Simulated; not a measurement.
# Sn2Zr6, revPBE: a self-consistent calculation at fixed positions

Program: an electronic-structure code (development build), plane waves with its own PAW datasets. The cell matches entry 1528001 of the Crystallography Open Database, at 0.979 times its volume per atom.

## Input

Lengths are in Å, energies in eV and positions fractional. Keys for the starting density, mixing and convergence are left out.

```yaml
crystal:
  lattice:
    - [5.59075808, 0.0, 0.0]
    - [0.0, 5.59075808, 0.0]
    - [0.0, 0.0, 5.59075808]
  atoms:
    - { symbol: Sn, position: [0.0, 0.0, 0.0] }
    - { symbol: Sn, position: [0.5, 0.5, 0.5] }
    - { symbol: Zr, position: [0.25, 0.0, 0.5] }
    - { symbol: Zr, position: [0.5, 0.75, 0.0] }
    - { symbol: Zr, position: [0.75, 0.0, 0.5] }
    - { symbol: Zr, position: [0.5, 0.25, 0.0] }
    - { symbol: Zr, position: [0.0, 0.5, 0.75] }
    - { symbol: Zr, position: [0.0, 0.5, 0.25] }
kpoints:
  mp_grid: { grid: [3, 3, 3], shift: [0.0, 0.0, 0.0] }
magnetization:
  spin_polarized: false
scf:
  occupations: { method: fermi_dirac }
  lower_state_search: "off"
hamiltonian:
  pseudopotentials: { kind: paw }
  xc: revpbe
basis:
  ecutwfc: 420
```

## Result

- Free energy: -37195.5111 eV per cell, -4649.4389 eV per atom (its zero depends on the PAW datasets)
- Energy extrapolated to zero smearing: -37195.3115 eV per cell
- Valence electrons: 100
- k-points at the start of the run: 4
- Spin: not polarised

Electrons near each atom are the smooth valence density's integral over a sphere (radii in Å: Sn 1.40, Zr 1.40). The spheres may overlap, only waves up to 11 Å⁻¹ are summed, and the values aren't ionic charges.

| Atom | Electrons |
|---|---|
| Sn 1 | 12.45 |
| Sn 2 | 12.45 |
| Zr 3 | 10.14 |
| Zr 4 | 10.14 |
| Zr 5 | 10.14 |
| Zr 6 | 10.14 |
| Zr 7 | 10.14 |
| Zr 8 | 10.14 |

Long-wave Fourier components of the smooth valence density, as its integral over the cell times exp(-iG·r), in electrons:

| h k l | d, Å | Re | Im |
|---|---|---|---|
| 0 1 1 | 3.953 | 4.39 | 0.00 |
| 0 1 -1 | 3.953 | 4.39 | 0.00 |
| 1 0 1 | 3.953 | 4.39 | 0.00 |
| 1 0 -1 | 3.953 | 4.39 | 0.00 |
| 1 1 0 | 3.953 | 4.39 | 0.00 |
| 1 -1 0 | 3.953 | 4.39 | 0.00 |
| 0 0 2 | 2.795 | 26.5 | 0.00 |
| 0 2 0 | 2.795 | 26.5 | 0.00 |
| 2 0 0 | 2.795 | 26.5 | 0.00 |
| 0 1 2 | 2.500 | 18.4 | 0.00 |
| 0 1 -2 | 2.500 | 18.4 | 0.00 |
| 0 2 1 | 2.500 | -18.4 | 0.00 |
| 0 2 -1 | 2.500 | -18.4 | 0.00 |
| 1 0 2 | 2.500 | -18.4 | 0.00 |

This state isn't known to be the ground state.
